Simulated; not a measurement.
# Ba2Nb2Zn2Sn2, RPBE: a self-consistent calculation at fixed positions

Program: an electronic-structure code (development build), plane waves with its own PAW datasets. The cell is disordered. It was generated, and needn't be a real material.

## Input

Lengths are in Å, energies in eV and positions fractional. Keys for the starting density, mixing and convergence are left out.

```yaml
crystal:
  lattice:
    - [4.803149, 0.415776, 1.33969]
    - [0.026246, 6.457954, 0.200608]
    - [-0.311313, 0.851834, 6.899189]
  atoms:
    - { symbol: Ba, position: [0.075944, 0.110027, 0.979147] }
    - { symbol: Ba, position: [0.595625, 0.491586, 0.775034] }
    - { symbol: Nb, position: [0.846625, 0.631785, 0.138113] }
    - { symbol: Nb, position: [0.482224, 0.013524, 0.305976] }
    - { symbol: Zn, position: [0.071306, 0.762449, 0.536497] }
    - { symbol: Zn, position: [0.598352, 0.972974, 0.682437] }
    - { symbol: Sn, position: [0.370925, 0.439819, 0.393504] }
    - { symbol: Sn, position: [0.910841, 0.233793, 0.41938] }
kpoints:
  mp_grid: { grid: [4, 3, 3], shift: [0.5, 0.5, 0.5] }
magnetization:
  spin_polarized: false
scf:
  occupations: { method: cold, width: 0.023 }
  lower_state_search: "off"
hamiltonian:
  pseudopotentials: { kind: paw }
  xc: rpbe
basis:
  ecutwfc: 420
```

## Result

- Free energy: -39745.7928 eV per cell, -4968.2241 eV per atom (its zero depends on the PAW datasets)
- Energy extrapolated to zero smearing: -39745.7926 eV per cell
- Valence electrons: 98
- k-points at the start of the run: 18
- Spin: not polarised

Electrons near each atom are the smooth valence density's integral over a sphere (radii in Å: Ba 1.40, Nb 1.40, Zn 1.40, Sn 1.40). The spheres may overlap, only waves up to 11 Å⁻¹ are summed, and the values aren't ionic charges.

| Atom | Electrons |
|---|---|
| Ba 1 | 7.49 |
| Ba 2 | 7.50 |
| Nb 3 | 11.07 |
| Nb 4 | 11.17 |
| Zn 5 | 11.17 |
| Zn 6 | 11.24 |
| Sn 7 | 12.41 |
| Sn 8 | 12.49 |

Long-wave Fourier components of the smooth valence density, as its integral over the cell times exp(-iG·r), in electrons:

| h k l | d, Å | Re | Im |
|---|---|---|---|
| 0 0 1 | 6.705 | -23.5 | -11.5 |
| 0 1 0 | 6.373 | 3.44 | -1.81 |
| 0 1 1 | 4.967 | -7.95 | 8.59 |
| 1 0 0 | 4.857 | -1.18 | 7.17 |
| 1 0 1 | 4.428 | -0.79 | 1.55 |
| 0 1 -1 | 4.336 | 4.26 | -2.78 |
| 1 1 0 | 3.984 | -4.90 | 4.94 |
| 1 1 1 | 3.913 | -10.9 | -8.72 |
| 1 -1 0 | 3.752 | -3.35 | -0.97 |
| 1 0 -1 | 3.575 | 5.92 | 9.54 |
| 1 -1 1 | 3.410 | 8.86 | -8.38 |
| 0 0 2 | 3.353 | 1.83 | 5.34 |
| 0 2 0 | 3.186 | 8.42 | -3.23 |
| 1 -1 -1 | 3.154 | 12.5 | -6.96 |

This state isn't known to be the ground state.
